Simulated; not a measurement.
# AlNO2Cl3H, a composed functional: a self-consistent calculation at fixed positions

Program: an electronic-structure code (development build), plane waves with its own PAW datasets. The system is an isolated atom, molecule or cluster in a periodic box.

## Input

Lengths are in Å, energies in eV and positions fractional. Keys for the starting density, mixing and convergence are left out.

```yaml
crystal:
  lattice:
    - [14.888845, 0.0, 0.0]
    - [0.0, 15.87928, 0.0]
    - [0.0, 0.0, 15.059607]
  atoms:
    - { symbol: Al, position: [0.457891198, 0.514986816, 0.43941414] }
    - { symbol: "N", position: [0.546647992, 0.42467295, 0.473103376] }
    - { symbol: O, position: [0.494055721, 0.390022084, 0.54992663] }
    - { symbol: O, position: [0.529236096, 0.363406416, 0.410323271] }
    - { symbol: Cl, position: [0.513870958, 0.650376656, 0.455729833] }
    - { symbol: H, position: [0.372880972, 0.497183723, 0.415099902] }
    - { symbol: Cl, position: [0.579173555, 0.391190093, 0.631347163] }
    - { symbol: Cl, position: [0.627119028, 0.349623344, 0.368652837] }
kpoints:
  mp_grid: { grid: [1, 1, 1], shift: [0.0, 0.0, 0.0] }
magnetization:
  spin_polarized: false
scf:
  occupations: { method: fermi_dirac }
  lower_state_search: "off"
hamiltonian:
  pseudopotentials: { kind: paw }
  xc:
    exchange: { pbe: { weight: 1.0, kappa: 0.582, mu: 0.1257 } }
    correlation: pbe
basis:
  ecutwfc: 420
```

## Result

- Free energy: -5198.3176 eV per cell, -649.7897 eV per atom (its zero depends on the PAW datasets)
- Energy extrapolated to zero smearing: -5198.3176 eV per cell
- Valence electrons: 42
- k-points at the start of the run: 1
- Spin: not polarised

Electrons near each atom are the smooth valence density's integral over a sphere (radii in Å: Al 1.40, N 1.02, O 0.95, Cl 1.28, H 0.66). The spheres may overlap, only waves up to 11 Å⁻¹ are summed, and the values aren't ionic charges.

| Atom | Electrons |
|---|---|
| Al 1 | 2.38 |
| N 2 | 5.26 |
| O 3 | 5.61 |
| O 4 | 5.92 |
| Cl 5 | 6.14 |
| H 6 | 0.76 |
| Cl 7 | 6.25 |
| Cl 8 | 6.62 |

Long-wave Fourier components of the smooth valence density, as its integral over the cell times exp(-iG·r), in electrons:

| h k l | d, Å | Re | Im |
|---|---|---|---|
| 0 1 0 | 15.879 | -29.7 | -14.5 |
| 0 0 1 | 15.060 | -34.7 | -5.46 |
| 1 0 0 | 14.889 | -37.3 | 9.66 |
| 0 1 1 | 10.927 | 23.9 | 13.4 |
| 0 1 -1 | 10.927 | 25.6 | 7.63 |
| 1 1 0 | 10.861 | 33.2 | 5.93 |
| 1 -1 0 | 10.861 | 19.8 | -18.0 |
| 1 0 1 | 10.588 | 32.8 | -2.70 |
| 1 0 -1 | 10.588 | 29.6 | -11.0 |
| 1 1 1 | 8.809 | -27.3 | -8.39 |
| 1 1 -1 | 8.809 | -26.6 | -0.58 |
| 1 -1 1 | 8.809 | -18.1 | 12.7 |
| 1 -1 -1 | 8.809 | -17.3 | 13.5 |
| 0 2 0 | 7.940 | 3.20 | 20.7 |

This state isn't known to be the ground state.
